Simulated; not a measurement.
# Li2S2O6F2, r2SCAN: a self-consistent calculation at fixed positions

Program: an electronic-structure code (development build), plane waves with its own PAW datasets. The cell is a slab in vacuum. It was generated, and needn't be a real material.

## Input

Lengths are in Å, energies in eV and positions fractional. Keys for the starting density, mixing and convergence are left out.

```yaml
crystal:
  lattice:
    - [5.856821, 0.0, 0.0]
    - [0.054131, 5.101698, 0.0]
    - [0.0, 0.0, 22.46863639]
  atoms:
    - { symbol: Li, position: [0.877039, 0.026898, 0.51270401] }
    - { symbol: Li, position: [0.209183, 0.990281, 0.42098274] }
    - { symbol: S, position: [0.376497, 0.695955, 0.540224] }
    - { symbol: S, position: [0.734942, 0.260695, 0.3913155] }
    - { symbol: O, position: [0.29257, 0.782901, 0.6086845] }
    - { symbol: O, position: [0.496356, 0.214898, 0.41483633] }
    - { symbol: O, position: [0.896129, 0.20142, 0.58661819] }
    - { symbol: O, position: [0.572714, 0.787354, 0.52098924] }
    - { symbol: F, position: [0.330771, 0.42836, 0.5401189] }
    - { symbol: F, position: [0.742537, 0.583735, 0.40124703] }
    - { symbol: O, position: [0.178104, 0.818832, 0.50680923] }
    - { symbol: O, position: [0.899686, 0.168785, 0.43293264] }
kpoints:
  mp_grid: { grid: [3, 4, 1], shift: [0.5, 0.5, 0.0] }
magnetization:
  spin_polarized: false
scf:
  occupations: { method: fermi_dirac }
hamiltonian:
  pseudopotentials: { kind: paw }
  xc: r2scan
basis:
  ecutwfc: 500
efield:
  axis: 3
  dipole_correction: true
```

## Result

- Free energy: -7243.3891 eV per cell, -603.6158 eV per atom (its zero depends on the PAW datasets)
- Energy extrapolated to zero smearing: -7243.1919 eV per cell
- Valence electrons: 68
- k-points at the start of the run: 6
- Spin: not polarised

Electrons near each atom are the smooth valence density's integral over a sphere (radii in Å: Li 1.40, S 1.32, O 0.95, F 0.96). The spheres may overlap, only waves up to 11 Å⁻¹ are summed, and the values aren't ionic charges.

| Atom | Electrons |
|---|---|
| Li 1 | 3.31 |
| Li 2 | 2.74 |
| S 3 | 10.79 |
| S 4 | 8.22 |
| O 5 | 5.54 |
| O 6 | 5.88 |
| O 7 | 5.21 |
| O 8 | 6.16 |
| F 9 | 7.00 |
| F 10 | 6.78 |
| O 11 | 5.92 |
| O 12 | 6.06 |

Long-wave Fourier components of the smooth valence density, as its integral over the cell times exp(-iG·r), in electrons:

| h k l | d, Å | Re | Im |
|---|---|---|---|
| 0 0 1 | 22.469 | -60.4 | -3.17 |
| 0 0 2 | 11.234 | 40.6 | 4.29 |
| 0 0 3 | 7.489 | -16.4 | -2.39 |
| 1 0 0 | 5.856 | -5.35 | 0.37 |
| 1 0 1 | 5.667 | 15.4 | 1.58 |
| 1 0 -1 | 5.667 | -5.60 | 0.30 |
| 0 0 4 | 5.617 | -3.81 | -2.07 |
| 1 0 2 | 5.193 | -20.4 | -4.75 |
| 1 0 -2 | 5.193 | 12.9 | -3.66 |
| 0 1 0 | 5.102 | 1.92 | 0.10 |
| 0 1 1 | 4.975 | -9.28 | -0.20 |
| 0 1 -1 | 4.975 | 5.16 | -2.00 |
| 0 1 2 | 4.645 | 14.0 | 3.06 |
| 0 1 -2 | 4.645 | -9.30 | 4.45 |

This state isn't known to be the ground state.
